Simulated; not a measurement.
# CaAu5, PBE: a self-consistent calculation at fixed positions

Program: an electronic-structure code (development build), plane waves with its own PAW datasets. The cell is a known structure type with other elements put in, then strained and with its atoms displaced. It was generated, and needn't be a real material.

## Input

Lengths are in Å, energies in eV and positions fractional. Keys for the starting density, mixing and convergence are left out.

```yaml
crystal:
  lattice:
    - [2.783418, 4.756498, 0.006774]
    - [-2.714018, 4.71643, 0.01033]
    - [-0.002918, 0.008104, 4.539071]
  atoms:
    - { symbol: Ca, position: [0.98954, 0.989166, 0.998258] }
    - { symbol: Au, position: [0.496876, 0.508529, 0.496948] }
    - { symbol: Au, position: [0.493113, 0.998923, 0.490093] }
    - { symbol: Au, position: [0.019178, 0.506809, 0.517624] }
    - { symbol: Au, position: [0.316554, 0.348998, 0.983644] }
    - { symbol: Au, position: [0.656674, 0.649689, 0.003066] }
kpoints:
  mp_grid: { grid: [4, 4, 4], shift: [0.0, 0.0, 0.5] }
magnetization:
  spin_polarized: false
scf:
  occupations: { method: gaussian, width: 0.1836 }
  lower_state_search: "off"
hamiltonian:
  pseudopotentials: { kind: paw }
  xc: pbe
basis:
  ecutwfc: 420
```

## Result

- Free energy: -67565.3014 eV per cell, -11260.8836 eV per atom (its zero depends on the PAW datasets)
- Energy extrapolated to zero smearing: -67565.2777 eV per cell
- Valence electrons: 105
- k-points at the start of the run: 32
- Spin: not polarised

Electrons near each atom are the smooth valence density's integral over a sphere (radii in Å: Ca 1.40, Au 1.40). The spheres may overlap, only waves up to 11 Å⁻¹ are summed, and the values aren't ionic charges.

| Atom | Electrons |
|---|---|
| Ca 1 | 8.36 |
| Au 2 | 18.05 |
| Au 3 | 17.97 |
| Au 4 | 18.03 |
| Au 5 | 18.00 |
| Au 6 | 17.96 |

Long-wave Fourier components of the smooth valence density, as its integral over the cell times exp(-iG·r), in electrons:

| h k l | d, Å | Re | Im |
|---|---|---|---|
| 1 0 0 | 4.785 | -23.1 | -3.61 |
| 1 1 0 | 4.736 | -21.1 | 1.05 |
| 0 1 0 | 4.724 | -26.1 | 2.05 |
| 0 0 1 | 4.539 | -7.77 | 1.79 |
| 1 0 1 | 3.294 | 8.14 | 3.84 |
| 1 0 -1 | 3.292 | 5.12 | -0.36 |
| 1 1 1 | 3.283 | 5.90 | -2.53 |
| 0 1 1 | 3.278 | 4.90 | -3.38 |
| 1 1 -1 | 3.271 | 9.13 | 0.15 |
| 0 1 -1 | 3.268 | 2.50 | 1.58 |
| 2 1 0 | 2.755 | 15.8 | 8.90 |
| 1 -1 0 | 2.748 | 15.6 | 2.91 |
| 1 2 0 | 2.721 | 14.9 | 1.10 |
| 2 0 0 | 2.392 | 21.9 | -2.11 |

This state isn't known to be the ground state.
